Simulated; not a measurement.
# SbRhMn, PBE: a self-consistent calculation at fixed positions

Program: an electronic-structure code (development build), plane waves with its own PAW datasets. The cell matches entry 1538780 of the Crystallography Open Database, at 1.015 times its volume per atom.

## Input

Lengths are in Å, energies in eV and positions fractional. Keys for the starting density, mixing and convergence are left out.

```yaml
crystal:
  lattice:
    - [0.0, 3.088008, 3.088008]
    - [3.088008, 0.0, 3.088008]
    - [3.088008, 3.088008, 0.0]
  atoms:
    - { symbol: Sb, position: [0.0, 0.0, 0.0] }
    - { symbol: Rh, position: [0.25, 0.25, 0.25] }
    - { symbol: Mn, position: [0.5, 0.5, 0.5] }
kpoints:
  mp_grid: { grid: [5, 5, 5], shift: [0.0, 0.0, 0.0] }
magnetization:
  spin_polarized: false
scf:
  occupations: { method: gaussian, width: 0.0951 }
  lower_state_search: "off"
hamiltonian:
  pseudopotentials: { kind: paw }
  xc: pbe
basis:
  ecutwfc: 420
```

## Result

- Free energy: -16785.2890 eV per cell, -5595.0963 eV per atom (its zero depends on the PAW datasets)
- Energy extrapolated to zero smearing: -16785.2614 eV per cell
- Valence electrons: 47
- k-points at the start of the run: 10
- Spin: not polarised

Electrons near each atom are the smooth valence density's integral over a sphere (radii in Å: Sb 1.40, Rh 1.40, Mn 1.40). The spheres may overlap, only waves up to 11 Å⁻¹ are summed, and the values aren't ionic charges.

| Atom | Electrons |
|---|---|
| Sb 1 | 13.18 |
| Rh 2 | 16.38 |
| Mn 3 | 14.23 |

Long-wave Fourier components of the smooth valence density, as its integral over the cell times exp(-iG·r), in electrons:

| h k l | d, Å | Re | Im |
|---|---|---|---|
| 0 0 1 | 3.566 | -1.35 | -12.2 |
| 0 1 0 | 3.566 | -1.35 | -12.2 |
| 1 0 0 | 3.566 | -1.35 | -12.2 |
| 1 1 1 | 3.566 | -1.35 | 12.2 |
| 0 1 1 | 3.088 | 8.65 | 0.00 |
| 1 0 1 | 3.088 | 8.65 | 0.00 |
| 1 1 0 | 3.088 | 8.65 | 0.00 |
| 0 1 -1 | 2.184 | 22.2 | 0.00 |
| 1 0 -1 | 2.184 | 22.2 | 0.00 |
| 1 1 2 | 2.184 | 22.2 | 0.00 |
| 1 2 1 | 2.184 | 22.2 | 0.00 |
| 1 -1 0 | 2.184 | 22.2 | 0.00 |
| 2 1 1 | 2.184 | 22.2 | 0.00 |
| 0 1 2 | 1.862 | -1.62 | 5.82 |

This state isn't known to be the ground state.
